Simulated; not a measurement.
# N4Mg4Li4, a composed functional: a self-consistent calculation at fixed positions

Program: an electronic-structure code (development build), plane waves with its own PAW datasets. The cell is a crystal's, with a point defect. It was generated, and needn't be a real material.

## Input

Lengths are in Å, energies in eV and positions fractional. Keys for the starting density, mixing and convergence are left out.

```yaml
crystal:
  lattice:
    - [7.088973, 0.165676, -0.074231]
    - [0.081163, 3.479138, -0.018934]
    - [-0.051995, -0.027072, 4.921623]
  atoms:
    - { symbol: "N", position: [0.177021, 0.179806, 0.005367] }
    - { symbol: Mg, position: [0.355997, 0.764666, 0.533601] }
    - { symbol: Mg, position: [0.642911, 0.194381, 0.502743] }
    - { symbol: Mg, position: [0.814249, 0.716503, 0.977246] }
    - { symbol: Li, position: [0.10691, 0.278135, 0.51454] }
    - { symbol: Li, position: [0.387254, 0.746777, 0.951511] }
    - { symbol: Li, position: [0.587357, 0.162077, 0.929438] }
    - { symbol: Li, position: [0.874734, 0.676243, 0.51317] }
    - { symbol: "N", position: [0.364098, 0.205779, 0.189637] }
    - { symbol: Mg, position: [0.100011, 0.759288, 0.793524] }
    - { symbol: "N", position: [0.848209, 0.201907, 0.244598] }
    - { symbol: "N", position: [0.607434, 0.79144, 0.67847] }
kpoints:
  mp_grid: { grid: [3, 5, 4], shift: [0.0, 0.0, 0.5] }
magnetization:
  spin_polarized: false
scf:
  occupations: { method: fermi_dirac }
  lower_state_search: "off"
hamiltonian:
  pseudopotentials: { kind: paw }
  xc: { exchange: r2scan, correlation: pbesol }
basis:
  ecutwfc: 500
```

## Result

- Free energy: -10073.5661 eV per cell, -839.4638 eV per atom (its zero depends on the PAW datasets)
- Energy extrapolated to zero smearing: -10073.5517 eV per cell
- Valence electrons: 72
- k-points at the start of the run: 30
- Spin: not polarised

Electrons near each atom are the smooth valence density's integral over a sphere (radii in Å: N 1.02, Mg 1.40, Li 1.40). The spheres may overlap, only waves up to 11 Å⁻¹ are summed, and the values aren't ionic charges.

| Atom | Electrons |
|---|---|
| N 1 | 4.84 |
| Mg 2 | 9.67 |
| Mg 3 | 10.42 |
| Mg 4 | 9.49 |
| Li 5 | 3.20 |
| Li 6 | 3.75 |
| Li 7 | 3.96 |
| Li 8 | 3.62 |
| N 9 | 4.86 |
| Mg 10 | 10.00 |
| N 11 | 4.83 |
| N 12 | 5.21 |

Long-wave Fourier components of the smooth valence density, as its integral over the cell times exp(-iG·r), in electrons:

| h k l | d, Å | Re | Im |
|---|---|---|---|
| 1 0 0 | 7.082 | -2.56 | 2.01 |
| 0 0 1 | 4.921 | -2.30 | 8.74 |
| 1 0 -1 | 4.081 | 7.60 | -2.10 |
| 1 0 1 | 4.002 | 13.2 | 1.12 |
| 2 0 0 | 3.541 | -7.93 | -0.94 |
| 0 1 0 | 3.476 | 6.89 | 8.63 |
| 1 1 0 | 3.179 | -0.38 | 3.47 |
| 1 -1 0 | 3.065 | -7.79 | -4.72 |
| 2 0 -1 | 2.903 | -16.9 | 0.04 |
| 0 1 -1 | 2.853 | 17.3 | 3.43 |
| 2 0 1 | 2.846 | 11.1 | 7.40 |
| 0 1 1 | 2.826 | -19.1 | 2.70 |
| 1 1 -1 | 2.693 | -8.51 | -0.20 |
| 1 1 1 | 2.648 | -13.8 | 2.61 |

This state isn't known to be the ground state.
